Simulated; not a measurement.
# Hf4Si4Se4, LDA: a self-consistent calculation at fixed positions

Program: an electronic-structure code (development build), plane waves with its own PAW datasets. The cell is strained, with displaced atoms. It was generated, and needn't be a real material.

## Input

Lengths are in Å, energies in eV and positions fractional. Keys for the starting density, mixing and convergence are left out.

```yaml
crystal:
  lattice:
    - [7.187663, -0.106007, 0.128367]
    - [-0.053004, 3.68507, -0.063786]
    - [0.147109, -0.146197, 8.522368]
  atoms:
    - { symbol: Hf, position: [0.017494, 0.425887, 0.229895] }
    - { symbol: Hf, position: [0.466602, 0.523803, 0.22443] }
    - { symbol: Hf, position: [0.218226, 0.978828, 0.783759] }
    - { symbol: Hf, position: [0.758542, 0.051664, 0.801934] }
    - { symbol: Si, position: [0.986408, 0.083178, 0.996243] }
    - { symbol: Si, position: [0.498932, 0.937846, 0.016877] }
    - { symbol: Si, position: [0.284526, 0.424166, 0.031607] }
    - { symbol: Si, position: [0.703232, 0.492105, 0.991658] }
    - { symbol: Se, position: [0.033394, 0.509075, 0.571437] }
    - { symbol: Se, position: [0.479621, 0.500451, 0.619279] }
    - { symbol: Se, position: [0.230198, 0.950942, 0.409437] }
    - { symbol: Se, position: [0.805891, 0.993162, 0.37646] }
kpoints:
  mp_grid: { grid: [3, 5, 2], shift: [0.5, 0.5, 0.5] }
magnetization:
  spin_polarized: false
scf:
  occupations: { method: gaussian, width: 0.0106 }
  lower_state_search: "off"
hamiltonian:
  pseudopotentials: { kind: paw }
  xc: lda
basis:
  ecutwfc: 420
```

## Result

- Free energy: -85877.0262 eV per cell, -7156.4188 eV per atom (its zero depends on the PAW datasets)
- Energy extrapolated to zero smearing: -85877.0262 eV per cell
- Valence electrons: 184
- k-points at the start of the run: 15
- Spin: not polarised

Electrons near each atom are the smooth valence density's integral over a sphere (radii in Å: Hf 1.40, Si 1.40, Se 1.40). The spheres may overlap, only waves up to 11 Å⁻¹ are summed, and the values aren't ionic charges.

| Atom | Electrons |
|---|---|
| Hf 1 | 24.30 |
| Hf 2 | 24.48 |
| Hf 3 | 24.01 |
| Hf 4 | 24.30 |
| Si 5 | 4.01 |
| Si 6 | 4.12 |
| Si 7 | 4.29 |
| Si 8 | 4.04 |
| Se 9 | 15.06 |
| Se 10 | 14.91 |
| Se 11 | 15.13 |
| Se 12 | 15.05 |

Long-wave Fourier components of the smooth valence density, as its integral over the cell times exp(-iG·r), in electrons:

| h k l | d, Å | Re | Im |
|---|---|---|---|
| 0 0 1 | 8.515 | -14.5 | -4.02 |
| 1 0 0 | 7.182 | 11.4 | -12.7 |
| 1 0 1 | 5.585 | -11.2 | 5.63 |
| 1 0 -1 | 5.399 | -4.44 | 10.3 |
| 0 0 2 | 4.257 | -52.3 | 10.1 |
| 1 0 2 | 3.719 | -9.56 | 14.2 |
| 0 1 0 | 3.682 | 0.32 | -5.78 |
| 1 0 -2 | 3.608 | 12.1 | -10.7 |
| 2 0 0 | 3.591 | 1.77 | 1.38 |
| 0 1 -1 | 3.422 | 6.28 | -49.9 |
| 2 0 1 | 3.350 | 6.51 | -45.3 |
| 0 1 1 | 3.339 | 5.28 | 35.3 |
| 1 -1 0 | 3.315 | 1.67 | 19.9 |
| 2 0 -1 | 3.269 | -18.5 | 42.7 |

This state isn't known to be the ground state.
